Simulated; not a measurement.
# Ti4Eu6Ga6, PBE: a self-consistent calculation at fixed positions

Program: an electronic-structure code (development build), plane waves with its own PAW datasets. The cell is a known structure type with other elements put in, then strained and with its atoms displaced. It was generated, and needn't be a real material.

## Input

Lengths are in Å, energies in eV and positions fractional. Keys for the starting density, mixing and convergence are left out.

```yaml
crystal:
  lattice:
    - [8.551081, -0.040837, -0.134504]
    - [-4.310906, 7.829435, 0.054518]
    - [-0.093547, -0.010226, 6.104026]
  atoms:
    - { symbol: Ti, position: [0.331927, 0.6577, 0.008388] }
    - { symbol: Ti, position: [0.67001, 0.335969, 0.504793] }
    - { symbol: Ti, position: [0.659963, 0.327567, 0.998178] }
    - { symbol: Ti, position: [0.335108, 0.671494, 0.502296] }
    - { symbol: Eu, position: [0.244494, 0.001762, 0.2479] }
    - { symbol: Eu, position: [0.240074, 0.236844, 0.751514] }
    - { symbol: Eu, position: [0.006013, 0.245165, 0.256036] }
    - { symbol: Eu, position: [0.765409, 0.005208, 0.755635] }
    - { symbol: Eu, position: [0.741045, 0.757573, 0.261303] }
    - { symbol: Eu, position: [0.995373, 0.759572, 0.7447] }
    - { symbol: Ga, position: [0.611234, 0.99929, 0.243401] }
    - { symbol: Ga, position: [0.611482, 0.613851, 0.751675] }
    - { symbol: Ga, position: [0.999191, 0.612827, 0.253949] }
    - { symbol: Ga, position: [0.388525, 0.006551, 0.745778] }
    - { symbol: Ga, position: [0.386686, 0.384601, 0.249309] }
    - { symbol: Ga, position: [0.998287, 0.384561, 0.755958] }
kpoints:
  mp_grid: { grid: [3, 3, 3], shift: [0.5, 0.5, 0.5] }
magnetization:
  spin_polarized: false
scf:
  occupations: { method: fermi_dirac }
  lower_state_search: "off"
hamiltonian:
  pseudopotentials: { kind: paw }
  xc: pbe
basis:
  ecutwfc: 420
```

## Result

- Free energy: -85258.9389 eV per cell, -5328.6837 eV per atom (its zero depends on the PAW datasets)
- Energy extrapolated to zero smearing: -85256.2826 eV per cell
- Valence electrons: 228
- k-points at the start of the run: 14
- Spin: not polarised

Electrons near each atom are the smooth valence density's integral over a sphere (radii in Å: Ti 1.40, Eu 1.40, Ga 1.40). The spheres may overlap, only waves up to 11 Å⁻¹ are summed, and the values aren't ionic charges.

| Atom | Electrons |
|---|---|
| Ti 1 | 10.50 |
| Ti 2 | 10.50 |
| Ti 3 | 10.51 |
| Ti 4 | 10.50 |
| Eu 5 | 14.73 |
| Eu 6 | 14.74 |
| Eu 7 | 14.74 |
| Eu 8 | 14.73 |
| Eu 9 | 14.74 |
| Eu 10 | 14.73 |
| Ga 11 | 11.95 |
| Ga 12 | 11.96 |
| Ga 13 | 11.92 |
| Ga 14 | 11.95 |
| Ga 15 | 11.97 |
| Ga 16 | 11.96 |

Long-wave Fourier components of the smooth valence density, as its integral over the cell times exp(-iG·r), in electrons:

| h k l | d, Å | Re | Im |
|---|---|---|---|
| 0 1 0 | 7.809 | -0.36 | -1.62 |
| 1 -1 0 | 7.528 | 0.57 | 1.10 |
| 1 0 0 | 7.469 | -2.35 | -0.23 |
| 0 0 1 | 6.102 | -0.72 | 0.06 |
| 0 1 -1 | 4.816 | -1.12 | -3.02 |
| 1 -1 -1 | 4.801 | -2.37 | 0.48 |
| 0 1 1 | 4.800 | 1.57 | -1.22 |
| 1 0 -1 | 4.793 | 0.44 | -2.91 |
| 1 -1 1 | 4.682 | 1.82 | 2.19 |
| 1 0 1 | 4.660 | -2.98 | 1.65 |
| 1 -2 0 | 4.465 | -12.8 | -1.80 |
| 1 1 0 | 4.428 | -16.0 | -1.38 |
| 2 -1 0 | 4.274 | -16.4 | 0.62 |
| 0 2 0 | 3.904 | -14.3 | -2.21 |

This state isn't known to be the ground state.
